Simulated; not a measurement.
# SeS2, Hartree-Fock: a self-consistent calculation at fixed positions

Program: an electronic-structure code (development build), plane waves with its own PAW datasets. The system is an isolated atom, molecule or cluster in a periodic box.

## Input

Lengths are in Å, energies in eV and positions fractional. Keys for the starting density, mixing and convergence are left out.

```yaml
crystal:
  lattice:
    - [15.591539, 0.0, 0.0]
    - [0.0, 15.591539, 0.0]
    - [0.0, 0.0, 15.591539]
  atoms:
    - { symbol: Se, position: [0.5, 0.5, 0.5] }
    - { symbol: S, position: [0.5, 0.5, 0.619644502] }
    - { symbol: S, position: [0.5, 0.5, 0.380355498] }
kpoints:
  mp_grid: { grid: [1, 1, 1], shift: [0, 0, 0] }
magnetization:
  spin_polarized: false
scf:
  occupations: { method: fermi_dirac }
hamiltonian:
  pseudopotentials: { kind: paw }
  xc: hf
basis:
  ecutwfc: 420
```

## Result

- Free energy: -7199.4372 eV per cell, -2399.8124 eV per atom (its zero depends on the PAW datasets)
- Valence electrons: 28
- Spin: not polarised

Electrons near each atom are the smooth valence density's integral over a sphere (radii in Å: Se 1.40, S 1.32). The spheres may overlap, only waves up to 11 Å⁻¹ are summed, and the values aren't ionic charges.

| Atom | Electrons |
|---|---|
| Se 1 | 15.92 |
| S 2 | 5.61 |
| S 3 | 5.61 |

Long-wave Fourier components of the smooth valence density, as its integral over the cell times exp(-iG·r), in electrons:

| h k l | d, Å | Re | Im |
|---|---|---|---|
| 0 0 1 | 15.591 | -24.2 | 0.00 |
| 0 1 0 | 15.591 | -27.3 | 0.00 |
| 1 0 0 | 15.591 | -27.3 | 0.00 |
| 0 1 1 | 11.025 | 23.6 | 0.00 |
| 0 1 -1 | 11.025 | 23.6 | 0.00 |
| 1 0 1 | 11.025 | 23.6 | 0.00 |
| 1 0 -1 | 11.025 | 23.6 | 0.00 |
| 1 1 0 | 11.025 | 26.7 | 0.00 |
| 1 -1 0 | 11.025 | 26.7 | 0.00 |
| 1 1 1 | 9.002 | -23.1 | 0.00 |
| 1 1 -1 | 9.002 | -23.1 | 0.00 |
| 1 -1 1 | 9.002 | -23.1 | 0.00 |
| 1 -1 -1 | 9.002 | -23.1 | 0.00 |
| 0 0 2 | 7.796 | 15.5 | 0.00 |

This state isn't known to be the ground state.
